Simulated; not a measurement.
# Ca4C8, r2SCAN: a self-consistent calculation at fixed positions

Program: an electronic-structure code (development build), plane waves with its own PAW datasets. The cell is strained, with displaced atoms. It was generated, and needn't be a real material.

## Input

Lengths are in Å, energies in eV and positions fractional. Keys for the starting density, mixing and convergence are left out.

```yaml
crystal:
  lattice:
    - [5.595078, -0.008852, 0.00789]
    - [-0.008852, 5.587991, -0.00549]
    - [0.00789, -0.00549, 5.61604]
  atoms:
    - { symbol: Ca, position: [0.241891, 0.239952, 0.261519] }
    - { symbol: Ca, position: [0.747359, 0.754138, 0.261678] }
    - { symbol: Ca, position: [0.244634, 0.747848, 0.760235] }
    - { symbol: Ca, position: [0.753857, 0.248078, 0.757257] }
    - { symbol: C, position: [0.907957, 0.887094, 0.912563] }
    - { symbol: C, position: [0.112392, 0.103939, 0.896728] }
    - { symbol: C, position: [0.906503, 0.089274, 0.094293] }
    - { symbol: C, position: [0.099433, 0.908028, 0.103679] }
    - { symbol: C, position: [0.597513, 0.588984, 0.584398] }
    - { symbol: C, position: [0.395181, 0.39048, 0.604166] }
    - { symbol: C, position: [0.611598, 0.411114, 0.396494] }
    - { symbol: C, position: [0.393698, 0.620812, 0.395979] }
kpoints:
  mp_grid: { grid: [3, 3, 3], shift: [0.5, 0.0, 0.5] }
magnetization:
  spin_polarized: false
scf:
  occupations: { method: gaussian, width: 0.2575 }
  lower_state_search: "off"
hamiltonian:
  pseudopotentials: { kind: paw }
  xc: r2scan
basis:
  ecutwfc: 500
```

## Result

- Free energy: -9288.1748 eV per cell, -774.0146 eV per atom (its zero depends on the PAW datasets)
- Energy extrapolated to zero smearing: -9288.1748 eV per cell
- Valence electrons: 72
- k-points at the start of the run: 14
- Spin: not polarised

Electrons near each atom are the smooth valence density's integral over a sphere (radii in Å: Ca 1.40, C 1.06). The spheres may overlap, only waves up to 11 Å⁻¹ are summed, and the values aren't ionic charges.

| Atom | Electrons |
|---|---|
| Ca 1 | 8.91 |
| Ca 2 | 9.00 |
| Ca 3 | 8.92 |
| Ca 4 | 8.83 |
| C 5 | 4.42 |
| C 6 | 4.23 |
| C 7 | 4.56 |
| C 8 | 4.56 |
| C 9 | 4.56 |
| C 10 | 4.10 |
| C 11 | 4.32 |
| C 12 | 4.10 |

Long-wave Fourier components of the smooth valence density, as its integral over the cell times exp(-iG·r), in electrons:

| h k l | d, Å | Re | Im |
|---|---|---|---|
| 0 0 1 | 5.616 | -0.16 | -0.49 |
| 1 0 0 | 5.595 | 1.03 | -0.51 |
| 0 1 0 | 5.588 | 0.86 | 0.43 |
| 1 0 1 | 3.969 | 16.2 | -0.25 |
| 0 1 -1 | 3.965 | 15.0 | 0.85 |
| 1 -1 0 | 3.960 | 15.7 | -0.48 |
| 1 0 -1 | 3.958 | 15.3 | -0.49 |
| 0 1 1 | 3.957 | 16.5 | -0.72 |
| 1 1 0 | 3.947 | 15.3 | -1.17 |
| 1 -1 1 | 3.241 | -0.49 | -19.8 |
| 1 -1 -1 | 3.231 | -1.26 | 19.3 |
| 1 1 1 | 3.231 | 0.15 | 19.5 |
| 1 1 -1 | 3.229 | 2.82 | -18.2 |
| 0 0 2 | 2.808 | -16.4 | 2.78 |

This state isn't known to be the ground state.
